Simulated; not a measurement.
# PrAg, a composed functional: a self-consistent calculation at fixed positions

Program: an electronic-structure code (development build), plane waves with its own PAW datasets. The cell matches entry 1509511 of the Crystallography Open Database, at 0.977 times its volume per atom.

## Input

Lengths are in Å, energies in eV and positions fractional. Keys for the starting density, mixing and convergence are left out.

```yaml
crystal:
  lattice:
    - [3.750321, 0.0, 0.0]
    - [0.0, 3.750321, 0.0]
    - [0.0, 0.0, 3.750321]
  atoms:
    - { symbol: Pr, position: [0.5, 0.5, 0.5], spin: 2.0 }
    - { symbol: Ag, position: [0.0, 0.0, 0.0] }
kpoints:
  mp_grid: { grid: [5, 5, 5], shift: [0, 0, 0] }
magnetization:
  spin_polarized: true
scf:
  occupations: { method: fermi_dirac, width: 0.0179 }
hamiltonian:
  pseudopotentials: { kind: paw }
  xc: { preset: r2scan0, exx: 0.391 }
basis:
  ecutwfc: 500
```

## Result

- Free energy: -14550.4587 eV per cell, -7275.2294 eV per atom (its zero depends on the PAW datasets)
- Energy extrapolated to zero smearing: -14550.4587 eV per cell
- Valence electrons: 32
- k-points at the start of the run: 10
- Spin: collinear
- Total spin moment of the cell: about 1.9 μB

Electrons near each atom are the smooth valence density's integral over a sphere (radii in Å: Pr 1.40, Ag 1.40). The spheres may overlap, only waves up to 11 Å⁻¹ are summed, and the values aren't ionic charges. The spin moments are the program's own, from other spheres that don't overlap.

| Atom | Electrons | Spin moment, μB |
|---|---|---|
| Pr 1 | 10.25 | 1.99 |
| Ag 2 | 18.18 | -0.03 |

Long-wave Fourier components of the smooth valence density, as its integral over the cell times exp(-iG·r), in electrons:

| h k l | d, Å | Re | Im |
|---|---|---|---|
| 0 0 1 | 3.750 | 7.42 | 0.00 |
| 0 1 0 | 3.750 | 7.42 | 0.00 |
| 1 0 0 | 3.750 | 7.41 | 0.00 |
| 0 1 1 | 2.652 | 16.0 | 0.00 |
| 0 1 -1 | 2.652 | 16.0 | 0.00 |
| 1 0 1 | 2.652 | 16.0 | 0.00 |
| 1 0 -1 | 2.652 | 16.0 | 0.00 |
| 1 1 0 | 2.652 | 16.0 | 0.00 |
| 1 -1 0 | 2.652 | 16.0 | 0.00 |
| 1 1 1 | 2.165 | 6.05 | 0.00 |
| 1 1 -1 | 2.165 | 6.05 | 0.00 |
| 1 -1 1 | 2.165 | 6.05 | 0.00 |
| 1 -1 -1 | 2.165 | 6.05 | 0.00 |
| 0 0 2 | 1.875 | 9.53 | 0.00 |

A later search on this cell and these settings reached a lower state, so the state above isn't the ground state. A hybrid can settle in a wrong state on a partly filled d or f shell, so these values are doubtful.
